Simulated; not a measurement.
# Te2Zr6Nb, r2SCAN: a self-consistent calculation at fixed positions

Program: an electronic-structure code (development build), plane waves with its own PAW datasets. The cell is a known structure type with other elements put in, at an estimated volume. It was generated, and needn't be a real material.

## Input

Lengths are in Å, energies in eV and positions fractional. Keys for the starting density, mixing and convergence are left out.

```yaml
crystal:
  lattice:
    - [7.73146, 0.0, 0.0]
    - [-3.86573, 6.695644, 0.0]
    - [0.0, 0.0, 3.616825]
  atoms:
    - { symbol: Te, position: [0.3333, 0.6667, 0.5] }
    - { symbol: Te, position: [0.6667, 0.3333, 0.5] }
    - { symbol: Zr, position: [0.5961, 0.0, 0.0] }
    - { symbol: Zr, position: [0.4039, 0.4039, 0.0] }
    - { symbol: Zr, position: [0.0, 0.5961, 0.0] }
    - { symbol: Zr, position: [0.2428, 0.0, 0.5] }
    - { symbol: Zr, position: [0.7572, 0.7572, 0.5] }
    - { symbol: Zr, position: [0.0, 0.2428, 0.5] }
    - { symbol: Nb, position: [0.0, 0.0, 0.0] }
kpoints:
  mp_grid: { grid: [3, 3, 5], shift: [0.0, 0.0, 0.0] }
magnetization:
  spin_polarized: false
scf:
  occupations: { method: fermi_dirac }
  lower_state_search: "off"
hamiltonian:
  pseudopotentials: { kind: paw }
  xc: r2scan
basis:
  ecutwfc: 500
```

## Result

- Free energy: -43727.3402 eV per cell, -4858.5934 eV per atom (its zero depends on the PAW datasets)
- Energy extrapolated to zero smearing: -43727.2700 eV per cell
- Valence electrons: 117
- k-points at the start of the run: 12
- Spin: not polarised

Electrons near each atom are the smooth valence density's integral over a sphere (radii in Å: Te 1.40, Zr 1.40, Nb 1.40). The spheres may overlap, only waves up to 11 Å⁻¹ are summed, and the values aren't ionic charges.

| Atom | Electrons |
|---|---|
| Te 1 | 14.42 |
| Te 2 | 14.42 |
| Zr 3 | 10.04 |
| Zr 4 | 10.04 |
| Zr 5 | 10.04 |
| Zr 6 | 10.29 |
| Zr 7 | 10.29 |
| Zr 8 | 10.29 |
| Nb 9 | 12.02 |

Long-wave Fourier components of the smooth valence density, as its integral over the cell times exp(-iG·r), in electrons:

| h k l | d, Å | Re | Im |
|---|---|---|---|
| 1 0 0 | 6.696 | 1.89 | 0.00 |
| 0 1 0 | 6.696 | 1.89 | 0.00 |
| 1 -1 0 | 6.696 | 1.87 | 0.00 |
| 1 1 0 | 3.866 | 14.5 | 1.18 |
| 2 -1 0 | 3.866 | 14.5 | -1.18 |
| 1 -2 0 | 3.866 | 14.5 | 1.18 |
| 0 0 1 | 3.617 | -13.5 | 0.00 |
| 2 0 0 | 3.348 | 2.13 | 0.00 |
| 0 2 0 | 3.348 | 2.13 | 0.00 |
| 2 -2 0 | 3.348 | 2.15 | 0.00 |
| 1 0 1 | 3.182 | 6.13 | 0.00 |
| 1 0 -1 | 3.182 | 6.13 | 0.00 |
| 0 1 1 | 3.182 | 6.13 | 0.00 |
| 0 1 -1 | 3.182 | 6.13 | 0.00 |

This state isn't known to be the ground state.
